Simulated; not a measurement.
# Ti2Sn2O6, a composed functional: a self-consistent calculation at fixed positions

Program: an electronic-structure code (development build), plane waves with its own PAW datasets. The cell is a known structure type with other elements put in, at an estimated volume. It was generated, and needn't be a real material.

## Input

Lengths are in Å, energies in eV and positions fractional. Keys for the starting density, mixing and convergence are left out.

```yaml
crystal:
  lattice:
    - [0.0, -3.084353, 4.499869]
    - [2.546457, -1.740337, -4.499869]
    - [3.297357, 1.740337, 4.499869]
  atoms:
    - { symbol: Ti, position: [0.6383, 0.3617, 0.0851] }
    - { symbol: Ti, position: [0.3617, 0.6383, 0.9149] }
    - { symbol: Sn, position: [0.8488, 0.1512, 0.4536] }
    - { symbol: Sn, position: [0.1512, 0.8488, 0.5464] }
    - { symbol: O, position: [0.04, 0.557, 0.744] }
    - { symbol: O, position: [0.443, 0.227, 0.744] }
    - { symbol: O, position: [0.773, 0.96, 0.744] }
    - { symbol: O, position: [0.96, 0.443, 0.256] }
    - { symbol: O, position: [0.557, 0.773, 0.256] }
    - { symbol: O, position: [0.227, 0.04, 0.256] }
kpoints:
  mp_grid: { grid: [4, 4, 4], shift: [0.0, 0.0, 0.0] }
magnetization:
  spin_polarized: false
scf:
  occupations: { method: gaussian, width: 0.1848 }
  lower_state_search: "off"
hamiltonian:
  pseudopotentials: { kind: paw }
  xc: { exchange: r2scan, correlation: pbesol }
basis:
  ecutwfc: 500
```

## Result

- Free energy: -20534.8970 eV per cell, -2053.4897 eV per atom (its zero depends on the PAW datasets)
- Energy extrapolated to zero smearing: -20534.8214 eV per cell
- Valence electrons: 88
- k-points at the start of the run: 14
- Spin: not polarised

Electrons near each atom are the smooth valence density's integral over a sphere (radii in Å: Ti 1.40, Sn 1.40, O 0.95). The spheres may overlap, only waves up to 11 Å⁻¹ are summed, and the values aren't ionic charges.

| Atom | Electrons |
|---|---|
| Ti 1 | 10.74 |
| Ti 2 | 10.74 |
| Sn 3 | 12.52 |
| Sn 4 | 12.52 |
| O 5 | 5.75 |
| O 6 | 5.75 |
| O 7 | 5.75 |
| O 8 | 5.75 |
| O 9 | 5.75 |
| O 10 | 5.75 |

Long-wave Fourier components of the smooth valence density, as its integral over the cell times exp(-iG·r), in electrons:

| h k l | d, Å | Re | Im |
|---|---|---|---|
| 0 0 1 | 4.922 | -5.62 | 0.00 |
| 1 0 0 | 4.500 | 2.17 | 0.00 |
| 1 -1 1 | 4.500 | 2.17 | 0.00 |
| 0 1 0 | 4.500 | 2.17 | 0.00 |
| 0 1 -1 | 3.980 | -13.3 | 0.00 |
| 1 0 1 | 3.980 | -13.3 | 0.00 |
| 1 -1 0 | 3.980 | -13.3 | 0.00 |
| 1 -1 2 | 2.909 | -22.4 | 0.00 |
| 0 1 1 | 2.909 | -22.4 | 0.00 |
| 1 0 -1 | 2.909 | -22.4 | 0.00 |
| 1 1 0 | 2.728 | 16.4 | 0.00 |
| 1 -2 1 | 2.728 | 16.4 | 0.00 |
| 2 -1 1 | 2.728 | 16.4 | 0.00 |
| 0 1 -2 | 2.504 | 3.85 | 0.00 |

This state isn't known to be the ground state.
